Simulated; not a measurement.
# Re4Pd4, BLYP with spin-orbit coupling: a self-consistent calculation at fixed positions

Program: an electronic-structure code (development build), plane waves with its own PAW datasets. The cell is a known structure type with other elements put in, at an estimated volume. It was generated, and needn't be a real material.

## Input

Lengths are in Å, energies in eV and positions fractional. Keys for the starting density, mixing and convergence are left out.

```yaml
crystal:
  lattice:
    - [4.684009, 0.0, 0.0]
    - [0.0, 4.684009, 0.0]
    - [0.0, 0.0, 4.684009]
  atoms:
    - { symbol: Re, position: [0.14, 0.14, 0.14] }
    - { symbol: Re, position: [0.36, 0.86, 0.64] }
    - { symbol: Re, position: [0.64, 0.36, 0.86] }
    - { symbol: Re, position: [0.86, 0.64, 0.36] }
    - { symbol: Pd, position: [0.84, 0.84, 0.84] }
    - { symbol: Pd, position: [0.66, 0.16, 0.34] }
    - { symbol: Pd, position: [0.34, 0.66, 0.16] }
    - { symbol: Pd, position: [0.16, 0.34, 0.66] }
kpoints:
  mp_grid: { grid: [4, 4, 4], shift: [0.0, 0.0, 0.0] }
magnetization:
  noncollinear: true
  spin_orbit: true
scf:
  occupations: { method: fermi_dirac }
hamiltonian:
  pseudopotentials: { kind: paw_fr }
  xc: blyp
basis:
  ecutwfc: 420
```

## Result

- Free energy: -71627.5599 eV per cell, -8953.4450 eV per atom (its zero depends on the PAW datasets)
- Energy extrapolated to zero smearing: -71627.4613 eV per cell
- Valence electrons: 132
- k-points at the start of the run: 11
- Spin: spinor wavefunctions, with every site's spin moment under 0.01 μB

Electrons near each atom are the smooth valence density's integral over a sphere (radii in Å: Re 1.40, Pd 1.40). The spheres may overlap, only waves up to 11 Å⁻¹ are summed, and the values aren't ionic charges.

| Atom | Electrons |
|---|---|
| Re 1 | 14.27 |
| Re 2 | 14.27 |
| Re 3 | 14.27 |
| Re 4 | 14.27 |
| Pd 5 | 18.28 |
| Pd 6 | 18.28 |
| Pd 7 | 18.28 |
| Pd 8 | 18.28 |

Long-wave Fourier components of the smooth valence density, as its integral over the cell times exp(-iG·r), in electrons:

| h k l | d, Å | Re | Im |
|---|---|---|---|
| 0 1 1 | 3.312 | 0.00 | 4.69 |
| 0 1 -1 | 3.312 | 0.00 | 4.69 |
| 1 0 1 | 3.312 | 0.00 | 4.69 |
| 1 0 -1 | 3.312 | 0.00 | -4.69 |
| 1 1 0 | 3.312 | 0.00 | 4.69 |
| 1 -1 0 | 3.312 | 0.00 | 4.69 |
| 1 1 1 | 2.704 | 14.2 | -12.3 |
| 1 1 -1 | 2.704 | 14.2 | 12.3 |
| 1 -1 1 | 2.704 | 14.2 | 12.3 |
| 1 -1 -1 | 2.704 | 14.2 | -12.3 |
| 0 0 2 | 2.342 | -20.0 | 0.00 |
| 0 2 0 | 2.342 | -20.0 | 0.00 |
| 2 0 0 | 2.342 | -20.0 | 0.00 |
| 0 1 2 | 2.095 | 0.00 | 2.92 |

This state isn't known to be the ground state.
